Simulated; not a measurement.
# O4ClBiGeDy, a composed functional: a self-consistent calculation at fixed positions

Program: an electronic-structure code (development build), plane waves with its own PAW datasets. The cell is a crystal's, with a point defect. It was generated, and needn't be a real material.

## Input

Lengths are in Å, energies in eV and positions fractional. Keys for the starting density, mixing and convergence are left out.

```yaml
crystal:
  lattice:
    - [3.767635, -0.015633, -0.01543]
    - [-0.015633, 3.791325, -0.021736]
    - [-0.035591, -0.050137, 8.734943]
  atoms:
    - { symbol: O, position: [0.502331, 0.952646, 0.839766] }
    - { symbol: O, position: [0.034067, 0.481308, 0.839376] }
    - { symbol: O, position: [0.470384, 0.022035, 0.14978] }
    - { symbol: O, position: [0.974464, 0.530088, 0.155818] }
    - { symbol: Cl, position: [0.990664, 0.979075, 0.49737] }
    - { symbol: Bi, position: [0.472555, 0.483351, 0.716145] }
    - { symbol: Ge, position: [0.479859, 0.48292, 0.284674] }
    - { symbol: Dy, position: [0.013039, 0.97352, 0.997447] }
kpoints:
  mp_grid: { grid: [5, 5, 2], shift: [0.0, 0.0, 0.5] }
magnetization:
  spin_polarized: false
scf:
  occupations: { method: cold, width: 0.0178 }
  lower_state_search: "off"
hamiltonian:
  pseudopotentials: { kind: paw }
  xc:
    exchange: { pbe: { weight: 1.0, kappa: 0.798, mu: 0.2666 } }
    correlation: pbesol
basis:
  ecutwfc: 420
```

## Result

- Free energy: -30870.6400 eV per cell, -3858.8300 eV per atom (its zero depends on the PAW datasets)
- Energy extrapolated to zero smearing: -30870.6399 eV per cell
- Valence electrons: 80
- k-points at the start of the run: 25
- Spin: not polarised

Electrons near each atom are the smooth valence density's integral over a sphere (radii in Å: O 0.95, Cl 1.28, Bi 1.40, Ge 1.40, Dy 1.40). The spheres may overlap, only waves up to 11 Å⁻¹ are summed, and the values aren't ionic charges.

| Atom | Electrons |
|---|---|
| O 1 | 5.75 |
| O 2 | 5.79 |
| O 3 | 5.62 |
| O 4 | 5.60 |
| Cl 5 | 6.18 |
| Bi 6 | 12.97 |
| Ge 7 | 12.55 |
| Dy 8 | 18.04 |

Long-wave Fourier components of the smooth valence density, as its integral over the cell times exp(-iG·r), in electrons:

| h k l | d, Å | Re | Im |
|---|---|---|---|
| 0 0 1 | 8.734 | 19.3 | 0.92 |
| 0 0 2 | 4.367 | -7.35 | 0.68 |
| 0 1 0 | 3.791 | -1.35 | 2.02 |
| 1 0 0 | 3.767 | -1.01 | -5.00 |
| 0 1 -1 | 3.492 | 14.5 | 1.48 |
| 1 0 -1 | 3.470 | 12.6 | -2.65 |
| 0 1 1 | 3.463 | 13.1 | 4.08 |
| 1 0 1 | 3.449 | 14.5 | -0.14 |
| 0 0 3 | 2.911 | 1.93 | 0.54 |
| 0 1 -2 | 2.879 | 31.5 | 4.23 |
| 1 0 -2 | 2.864 | 29.5 | 2.08 |
| 0 1 2 | 2.847 | 30.1 | 2.95 |
| 1 0 2 | 2.841 | 30.7 | 1.39 |
| 1 -1 0 | 2.683 | 14.3 | -2.57 |

This state isn't known to be the ground state.
